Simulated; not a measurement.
# Ca4As, a composed functional: a self-consistent calculation at fixed positions

Program: an electronic-structure code (development build), plane waves with its own PAW datasets. The cell is a crystal's, with a point defect. It was generated, and needn't be a real material.

## Input

Lengths are in Å, energies in eV and positions fractional. Keys for the starting density, mixing and convergence are left out.

```yaml
crystal:
  lattice:
    - [0.00012, 4.482786, 0.023497]
    - [4.629056, 0.00012, -0.00906]
    - [2.329812, 2.20197, -7.753393]
  atoms:
    - { symbol: Ca, position: [0.5568, 0.034452, 0.988099] }
    - { symbol: Ca, position: [0.032925, 0.487252, 0.000453] }
    - { symbol: Ca, position: [0.342976, 0.307004, 0.324744] }
    - { symbol: Ca, position: [0.675635, 0.66929, 0.65198] }
    - { symbol: As, position: [0.832667, 0.894097, 0.303274] }
kpoints:
  mp_grid: { grid: [4, 4, 3], shift: [0.5, 0.0, 0.0] }
magnetization:
  spin_polarized: false
scf:
  occupations: { method: fermi_dirac }
  lower_state_search: "off"
hamiltonian:
  pseudopotentials: { kind: paw }
  xc:
    exchange: { pbe: { weight: 1.0, kappa: 1.206, mu: 0.2273 } }
    correlation: { pbe: { weight: 1.0, beta: 0.0778 } }
basis:
  ecutwfc: 420
```

## Result

- Free energy: -12144.6507 eV per cell, -2428.9301 eV per atom (its zero depends on the PAW datasets)
- Energy extrapolated to zero smearing: -12144.5837 eV per cell
- Valence electrons: 55
- k-points at the start of the run: 24
- Spin: not polarised

Electrons near each atom are the smooth valence density's integral over a sphere (radii in Å: Ca 1.40, As 1.40). The spheres may overlap, only waves up to 11 Å⁻¹ are summed, and the values aren't ionic charges.

| Atom | Electrons |
|---|---|
| Ca 1 | 8.51 |
| Ca 2 | 8.52 |
| Ca 3 | 8.42 |
| Ca 4 | 8.42 |
| As 5 | 14.09 |

Long-wave Fourier components of the smooth valence density, as its integral over the cell times exp(-iG·r), in electrons:

| h k l | d, Å | Re | Im |
|---|---|---|---|
| 0 0 1 | 7.760 | 4.07 | -13.3 |
| 0 1 1 | 4.441 | -4.17 | -14.5 |
| 0 1 0 | 4.431 | 3.51 | 5.00 |
| 1 0 0 | 4.319 | -0.85 | 12.1 |
| 1 0 1 | 4.295 | 1.26 | -8.73 |
| 0 0 2 | 3.880 | -2.08 | 7.33 |
| 0 1 2 | 3.456 | 0.80 | 2.02 |
| 0 1 -1 | 3.443 | 2.56 | 3.63 |
| 1 0 -1 | 3.405 | 1.56 | 1.63 |
| 1 0 2 | 3.371 | 1.81 | -2.88 |
| 1 1 1 | 3.220 | 11.3 | 2.56 |
| 1 -1 0 | 3.220 | 10.2 | 4.91 |
| 1 -1 -1 | 2.985 | -22.1 | 11.2 |
| 1 1 0 | 2.979 | -17.9 | 13.4 |

This state isn't known to be the ground state.
